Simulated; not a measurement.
# B2Tl6S6, r2SCAN: a self-consistent calculation at fixed positions

Program: an electronic-structure code (development build), plane waves with its own PAW datasets. The cell is a known structure type with other elements put in, at an estimated volume. It was generated, and needn't be a real material.

## Input

Lengths are in Å, energies in eV and positions fractional. Keys for the starting density, mixing and convergence are left out.

```yaml
crystal:
  lattice:
    - [0.0, 7.114913, 0.0]
    - [6.32751, -3.557456, 0.0]
    - [-2.089226, 3.557456, -7.910984]
  atoms:
    - { symbol: B, position: [0.9217, 0.75, 0.75] }
    - { symbol: B, position: [0.0783, 0.25, 0.25] }
    - { symbol: Tl, position: [0.61623, 0.30978, 0.5043] }
    - { symbol: Tl, position: [0.81075, 0.19022, 0.9957] }
    - { symbol: Tl, position: [0.38377, 0.69022, 0.4957] }
    - { symbol: Tl, position: [0.18925, 0.80978, 0.0043] }
    - { symbol: S, position: [0.64347, 0.75, 0.75] }
    - { symbol: S, position: [0.35653, 0.25, 0.25] }
    - { symbol: Tl, position: [0.5, 0.5, 0.0] }
    - { symbol: Tl, position: [0.0, 0.0, 0.5] }
    - { symbol: S, position: [0.1934, 0.01779, 0.74679] }
    - { symbol: S, position: [0.9224, 0.48221, 0.75321] }
    - { symbol: S, position: [0.8066, 0.98221, 0.25321] }
    - { symbol: S, position: [0.0776, 0.51779, 0.24679] }
kpoints:
  mp_grid: { grid: [3, 3, 3], shift: [0.0, 0.5, 0.5] }
magnetization:
  spin_polarized: false
scf:
  occupations: { method: fermi_dirac }
  lower_state_search: "off"
hamiltonian:
  pseudopotentials: { kind: paw }
  xc: r2scan
basis:
  ecutwfc: 500
```

## Result

- Free energy: -74504.4899 eV per cell, -5321.7493 eV per atom (its zero depends on the PAW datasets)
- Energy extrapolated to zero smearing: -74504.4896 eV per cell
- Valence electrons: 120
- k-points at the start of the run: 10
- Spin: not polarised

Electrons near each atom are the smooth valence density's integral over a sphere (radii in Å: B 1.15, Tl 1.40, S 1.32). The spheres may overlap, only waves up to 11 Å⁻¹ are summed, and the values aren't ionic charges.

| Atom | Electrons |
|---|---|
| B 1 | 2.77 |
| B 2 | 2.77 |
| Tl 3 | 11.19 |
| Tl 4 | 11.19 |
| Tl 5 | 11.19 |
| Tl 6 | 11.19 |
| S 7 | 5.36 |
| S 8 | 5.36 |
| Tl 9 | 11.23 |
| Tl 10 | 11.23 |
| S 11 | 5.35 |
| S 12 | 5.35 |
| S 13 | 5.35 |
| S 14 | 5.35 |

Long-wave Fourier components of the smooth valence density, as the integral over the cell of the density times exp(-iG·r), in electrons:

| h k l | d, Å | Re | Im |
|---|---|---|---|
| 1 0 0 | 5.999 | 2.13 | 0.00 |
| 1 -1 1 | 5.999 | 2.13 | 0.00 |
| 0 1 -1 | 5.577 | 4.95 | 0.00 |
| 1 -1 0 | 5.499 | 3.51 | 0.00 |
| 1 0 1 | 5.499 | -3.51 | 0.00 |
| 0 1 1 | 4.334 | -14.7 | 0.00 |
| 1 0 -1 | 4.285 | 7.43 | 0.00 |
| 1 -1 2 | 4.285 | -7.43 | 0.00 |
| 0 0 2 | 3.955 | 26.3 | 0.00 |
| 1 0 2 | 3.772 | -14.4 | 0.00 |
| 1 -1 -1 | 3.772 | -14.4 | 0.00 |
| 1 1 0 | 3.628 | 36.8 | 0.00 |
| 1 -2 1 | 3.628 | -36.8 | 0.00 |
| 2 -1 1 | 3.558 | -35.1 | 0.00 |

This state isn't known to be the ground state.
